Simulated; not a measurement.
# Fe2Bi4, PBE with spin-orbit coupling: a self-consistent calculation at fixed positions

Program: an electronic-structure code (development build), plane waves with its own PAW datasets. The cell is a known structure type with other elements put in, then strained and with its atoms displaced. It was generated, and needn't be a real material.

## Input

Lengths are in Å, energies in eV and positions fractional. Keys for the starting density, mixing and convergence are left out.

```yaml
crystal:
  lattice:
    - [-0.013814, 4.044274, 0.012397]
    - [6.402062, -2.044027, -0.042051]
    - [1.079687, -0.020192, -5.403998]
  atoms:
    - { symbol: Fe, position: [0.153712, 0.417103, 0.677464] }
    - { symbol: Fe, position: [0.691596, 0.4752, 0.311138] }
    - { symbol: Bi, position: [0.483307, 0.870662, 0.333078] }
    - { symbol: Bi, position: [0.541932, 0.140652, 0.676203] }
    - { symbol: Bi, position: [0.151117, 0.360964, 0.186692] }
    - { symbol: Bi, position: [0.842441, 0.617194, 0.847842] }
kpoints:
  mp_grid: { grid: [5, 3, 4], shift: [0.5, 0.5, 0.5] }
magnetization:
  noncollinear: true
  spin_orbit: true
scf:
  occupations: { method: fermi_dirac }
hamiltonian:
  pseudopotentials: { kind: paw_fr }
  xc: pbe
basis:
  ecutwfc: 420
```

## Result

- Free energy: -58710.0480 eV per cell, -9785.0080 eV per atom (its zero depends on the PAW datasets)
- Energy extrapolated to zero smearing: -58709.9404 eV per cell
- Valence electrons: 92
- k-points at the start of the run: 30
- Spin: spinor wavefunctions, with every site's spin moment under 0.01 μB

Electrons near each atom are the smooth valence density's integral over a sphere (radii in Å: Fe 1.40, Bi 1.40). The spheres may overlap, only waves up to 11 Å⁻¹ are summed, and the values aren't ionic charges.

| Atom | Electrons |
|---|---|
| Fe 1 | 15.84 |
| Fe 2 | 16.27 |
| Bi 3 | 12.84 |
| Bi 4 | 13.03 |
| Bi 5 | 13.30 |
| Bi 6 | 13.09 |

Long-wave Fourier components of the smooth valence density, as its integral over the cell times exp(-iG·r), in electrons:

| h k l | d, Å | Re | Im |
|---|---|---|---|
| 0 1 0 | 6.264 | -28.1 | -11.4 |
| 0 0 1 | 5.398 | -11.4 | -1.33 |
| 0 1 1 | 4.569 | 0.81 | 6.06 |
| 1 -1 0 | 3.855 | -9.94 | 0.67 |
| 1 0 0 | 3.842 | -5.45 | 3.26 |
| 0 1 -1 | 3.734 | -7.45 | 2.86 |
| 1 -1 -1 | 3.243 | 5.37 | 1.67 |
| 1 0 1 | 3.217 | 15.4 | 10.4 |
| 0 2 0 | 3.132 | 14.5 | 13.9 |
| 1 0 -1 | 3.051 | 6.01 | -8.16 |
| 1 -1 1 | 3.041 | 8.41 | -7.45 |
| 0 2 1 | 2.982 | 15.9 | -11.7 |
| 1 -2 0 | 2.913 | -19.1 | 2.53 |
| 1 1 0 | 2.897 | -27.2 | -5.39 |

This state isn't known to be the ground state.
